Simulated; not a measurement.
# OCNH5, RPBE: a self-consistent calculation at fixed positions

Program: an electronic-structure code (development build), plane waves with its own PAW datasets. The system is an isolated atom, molecule or cluster in a periodic box.

## Input

Lengths are in Å, energies in eV and positions fractional. Keys for the starting density, mixing and convergence are left out.

```yaml
crystal:
  lattice:
    - [11.360334, 0.0, 0.0]
    - [0.0, 10.726891, 0.0]
    - [0.0, 0.0, 12.532617]
  atoms:
    - { symbol: O, position: [0.411876659, 0.575687046, 0.504666267], spin: 0.3333 }
    - { symbol: C, position: [0.502573336, 0.530846152, 0.440512899], spin: 0.3333 }
    - { symbol: "N", position: [0.417078154, 0.531039596, 0.59948456], spin: 0.3333 }
    - { symbol: H, position: [0.504059369, 0.424312954, 0.435664027] }
    - { symbol: H, position: [0.588123341, 0.548927627, 0.481569176] }
    - { symbol: H, position: [0.502022227, 0.558730849, 0.363277919] }
    - { symbol: H, position: [0.498022173, 0.558686798, 0.636722081] }
    - { symbol: H, position: [0.415915833, 0.435678042, 0.597433029] }
kpoints:
  mp_grid: { grid: [1, 1, 1], shift: [0.0, 0.0, 0.0] }
magnetization:
  spin_polarized: true
scf:
  occupations: { method: fermi_dirac, width: 0.0149 }
hamiltonian:
  pseudopotentials: { kind: paw }
  xc: rpbe
basis:
  ecutwfc: 420
total_charge: 1
```

## Result

- Free energy: -1277.4929 eV per cell, -159.6866 eV per atom (its zero depends on the PAW datasets)
- Energy extrapolated to zero smearing: -1277.4929 eV per cell
- Valence electrons: 19
- k-points at the start of the run: 1
- Spin: collinear
- Total spin moment of the cell: about 1.0 μB

Electrons near each atom are the smooth valence density's integral over a sphere (radii in Å: O 0.95, C 1.06, N 1.02, H 0.66). The spheres may overlap, only waves up to 11 Å⁻¹ are summed, and the values aren't ionic charges. The spin moments are the program's own, from other spheres that don't overlap.

| Atom | Electrons | Spin moment, μB |
|---|---|---|
| O 1 | 6.08 | 0.15 |
| C 2 | 4.82 | 0.02 |
| N 3 | 5.61 | 0.17 |
| H 4 | 0.81 | 0.01 |
| H 5 | 0.84 | 0.01 |
| H 6 | 0.96 | 0.00 |
| H 7 | 0.83 | 0.03 |
| H 8 | 0.94 | 0.00 |

Long-wave Fourier components of the smooth valence density, as its integral over the cell times exp(-iG·r), in electrons:

| h k l | d, Å | Re | Im |
|---|---|---|---|
| 0 0 1 | 12.533 | -16.6 | 1.45 |
| 1 0 0 | 11.360 | -16.7 | -5.27 |
| 0 1 0 | 10.727 | -17.3 | 4.46 |
| 1 0 1 | 8.417 | 16.4 | 3.65 |
| 1 0 -1 | 8.417 | 12.9 | 5.65 |
| 0 1 1 | 8.149 | 14.8 | -5.42 |
| 0 1 -1 | 8.149 | 15.4 | -2.64 |
| 1 1 0 | 7.799 | 16.8 | 0.91 |
| 1 -1 0 | 7.799 | 13.7 | 8.56 |
| 1 1 1 | 6.622 | -16.2 | 0.50 |
| 1 1 -1 | 6.622 | -13.3 | -1.93 |
| 1 -1 1 | 6.622 | -13.7 | -6.88 |
| 1 -1 -1 | 6.622 | -9.96 | -8.31 |
| 0 0 2 | 6.266 | 10.9 | -1.90 |

This state isn't known to be the ground state.
